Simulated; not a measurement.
# Nb2Rb2Te4, a composed functional: a self-consistent calculation at fixed positions

Program: an electronic-structure code (development build), plane waves with its own PAW datasets. The cell is a known structure type with other elements put in, at an estimated volume. It was generated, and needn't be a real material.

## Input

Lengths are in Å, energies in eV and positions fractional. Keys for the starting density, mixing and convergence are left out.

```yaml
crystal:
  lattice:
    - [-4.383417, 4.383417, 3.825623]
    - [4.383417, -4.383417, 3.825623]
    - [4.383417, 4.383417, -3.825623]
  atoms:
    - { symbol: Nb, position: [0.25, 0.25, 0.0] }
    - { symbol: Nb, position: [0.75, 0.75, 0.0] }
    - { symbol: Rb, position: [0.75, 0.25, 0.5] }
    - { symbol: Rb, position: [0.25, 0.75, 0.5] }
    - { symbol: Te, position: [0.68, 0.18, 0.86] }
    - { symbol: Te, position: [0.18, 0.32, 0.5] }
    - { symbol: Te, position: [0.32, 0.82, 0.14] }
    - { symbol: Te, position: [0.82, 0.68, 0.5] }
kpoints:
  mp_grid: { grid: [2, 2, 2], shift: [0, 0, 0] }
magnetization:
  spin_polarized: false
scf:
  occupations: { method: gaussian, width: 0.2666 }
hamiltonian:
  pseudopotentials: { kind: paw }
  xc: { exchange: pbe, correlation: pbe, exx: { coeff: 0.272 } }
basis:
  ecutwfc: 420
```

## Result

The hybrid ran on the mesh above. Its free energy and density were then corrected to a 3×3×3 mesh, by adding the change that a PBE run showed between the two meshes.

- Free energy: -43572.4984 eV per cell, -5446.5623 eV per atom (its zero depends on the PAW datasets)
- Valence electrons: 108
- k-points at the start of the run: 4
- Spin: not polarised

Electrons near each atom are the smooth valence density's integral over a sphere (radii in Å: Nb 1.40, Rb 1.40, Te 1.40). The spheres may overlap, only waves up to 11 Å⁻¹ are summed, and the values aren't ionic charges.

| Atom | Electrons |
|---|---|
| Nb 1 | 10.58 |
| Nb 2 | 10.58 |
| Rb 3 | 7.67 |
| Rb 4 | 7.67 |
| Te 5 | 14.05 |
| Te 6 | 14.05 |
| Te 7 | 14.05 |
| Te 8 | 14.05 |

Long-wave Fourier components of the smooth valence density, as its integral over the cell times exp(-iG·r), in electrons:

| h k l | d, Å | Re | Im |
|---|---|---|---|
| 0 0 1 | 6.199 | -3.24 | 0.00 |
| 1 -1 0 | 6.199 | -3.24 | 0.00 |
| 1 -1 1 | 4.383 | -1.04 | 0.00 |
| 1 -1 -1 | 4.383 | -1.04 | 0.00 |
| 1 1 -1 | 3.826 | 18.2 | 0.00 |
| 0 1 1 | 3.489 | 29.5 | 0.00 |
| 0 1 -2 | 3.489 | -29.5 | 0.00 |
| 1 0 1 | 3.489 | -29.5 | 0.00 |
| 1 0 -2 | 3.489 | 29.5 | 0.00 |
| 1 -2 0 | 3.489 | -29.5 | 0.00 |
| 1 -2 1 | 3.489 | 29.5 | 0.00 |
| 2 -1 0 | 3.489 | 29.5 | 0.00 |
| 2 -1 -1 | 3.489 | -29.5 | 0.00 |
| 0 2 -1 | 3.256 | -12.2 | 0.00 |

This state isn't known to be the ground state.
